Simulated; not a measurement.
# ClRh3B, a composed functional: a self-consistent calculation at fixed positions

Program: an electronic-structure code (development build), plane waves with its own PAW datasets. The cell is a known structure type with other elements put in, at an estimated volume. It was generated, and needn't be a real material.

## Input

Lengths are in Å, energies in eV and positions fractional. Keys for the starting density, mixing and convergence are left out.

```yaml
crystal:
  lattice:
    - [4.084106, 0.0, 0.0]
    - [0.0, 4.084106, 0.0]
    - [0.0, 0.0, 4.084106]
  atoms:
    - { symbol: Cl, position: [0.0, 0.0, 0.0] }
    - { symbol: Rh, position: [0.0, 0.5, 0.5] }
    - { symbol: Rh, position: [0.5, 0.0, 0.5] }
    - { symbol: Rh, position: [0.5, 0.5, 0.0] }
    - { symbol: B, position: [0.5, 0.5, 0.5] }
kpoints:
  mp_grid: { grid: [5, 5, 5], shift: [0.0, 0.0, 0.0] }
magnetization:
  spin_polarized: false
scf:
  occupations: { method: gaussian, width: 0.1679 }
  lower_state_search: "off"
hamiltonian:
  pseudopotentials: { kind: paw }
  xc:
    exchange: { pbe: { weight: 1.0, kappa: 0.529, mu: 0.2302 } }
    correlation: pbesol
basis:
  ecutwfc: 420
```

## Result

- Free energy: -20468.4572 eV per cell, -4093.6914 eV per atom (its zero depends on the PAW datasets)
- Energy extrapolated to zero smearing: -20468.3992 eV per cell
- Valence electrons: 61
- k-points at the start of the run: 10
- Spin: not polarised

Electrons near each atom are the smooth valence density's integral over a sphere (radii in Å: Cl 1.28, Rh 1.40, B 1.15). The spheres may overlap, only waves up to 11 Å⁻¹ are summed, and the values aren't ionic charges.

| Atom | Electrons |
|---|---|
| Cl 1 | 6.13 |
| Rh 2 | 16.40 |
| Rh 3 | 16.40 |
| Rh 4 | 16.40 |
| B 5 | 3.72 |

Long-wave Fourier components of the smooth valence density, as its integral over the cell times exp(-iG·r), in electrons:

| h k l | d, Å | Re | Im |
|---|---|---|---|
| 0 0 1 | 4.084 | -10.3 | 0.00 |
| 0 1 0 | 4.084 | -10.3 | 0.00 |
| 1 0 0 | 4.084 | -10.3 | 0.00 |
| 0 1 1 | 2.888 | -5.77 | 0.00 |
| 0 1 -1 | 2.888 | -5.77 | 0.00 |
| 1 0 1 | 2.888 | -5.77 | 0.00 |
| 1 0 -1 | 2.888 | -5.77 | 0.00 |
| 1 1 0 | 2.888 | -5.77 | 0.00 |
| 1 -1 0 | 2.888 | -5.77 | 0.00 |
| 1 1 1 | 2.358 | 26.5 | 0.00 |
| 1 1 -1 | 2.358 | 26.5 | 0.00 |
| 1 -1 1 | 2.358 | 26.5 | 0.00 |
| 1 -1 -1 | 2.358 | 26.5 | 0.00 |
| 0 0 2 | 2.042 | 22.7 | 0.00 |

This state isn't known to be the ground state.
